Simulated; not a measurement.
# Cu2Dy2, PBE: a self-consistent calculation at fixed positions

Program: an electronic-structure code (development build), plane waves with its own PAW datasets. The cell is a known structure type with other elements put in, at an estimated volume. It was generated, and needn't be a real material.

## Input

Lengths are in Å, energies in eV and positions fractional. Keys for the starting density, mixing and convergence are left out.

```yaml
crystal:
  lattice:
    - [3.017231, 0.0, 0.0]
    - [0.0, 3.913316, 0.0]
    - [0.0, 0.0, 6.652254]
  atoms:
    - { symbol: Cu, position: [0.25, 0.75, 0.4527] }
    - { symbol: Cu, position: [0.75, 0.25, 0.5473] }
    - { symbol: Dy, position: [0.25, 0.25, 0.2213] }
    - { symbol: Dy, position: [0.75, 0.75, 0.7787] }
kpoints:
  mp_grid: { grid: [6, 5, 3], shift: [0.5, 0.0, 0.0] }
magnetization:
  spin_polarized: false
scf:
  occupations: { method: fermi_dirac, width: 0.0743 }
  lower_state_search: "off"
hamiltonian:
  pseudopotentials: { kind: paw }
  xc: pbe
basis:
  ecutwfc: 420
```

## Result

- Free energy: -34451.5999 eV per cell, -8612.9000 eV per atom (its zero depends on the PAW datasets)
- Energy extrapolated to zero smearing: -34451.1131 eV per cell
- Valence electrons: 78
- k-points at the start of the run: 18
- Spin: not polarised

Electrons near each atom are the smooth valence density's integral over a sphere (radii in Å: Cu 1.40, Dy 1.40). The spheres may overlap, only waves up to 11 Å⁻¹ are summed, and the values aren't ionic charges.

| Atom | Electrons |
|---|---|
| Cu 1 | 19.01 |
| Cu 2 | 19.01 |
| Dy 3 | 18.24 |
| Dy 4 | 18.24 |

Long-wave Fourier components of the smooth valence density, as its integral over the cell times exp(-iG·r), in electrons:

| h k l | d, Å | Re | Im |
|---|---|---|---|
| 0 0 1 | 6.652 | -27.8 | 0.00 |
| 0 1 1 | 3.373 | -18.0 | 0.00 |
| 0 1 -1 | 3.373 | 18.0 | 0.00 |
| 0 0 2 | 3.326 | -0.22 | 0.00 |
| 1 0 1 | 2.748 | -31.5 | 0.00 |
| 1 0 -1 | 2.748 | 31.5 | 0.00 |
| 0 1 2 | 2.534 | -22.7 | 0.00 |
| 0 1 -2 | 2.534 | 22.7 | 0.00 |
| 1 1 0 | 2.389 | 4.57 | 0.00 |
| 1 -1 0 | 2.389 | -4.57 | 0.00 |
| 1 1 1 | 2.249 | -27.1 | 0.00 |
| 1 1 -1 | 2.249 | -27.1 | 0.00 |
| 1 -1 1 | 2.249 | 27.1 | 0.00 |
| 1 -1 -1 | 2.249 | 27.1 | 0.00 |

This state isn't known to be the ground state.
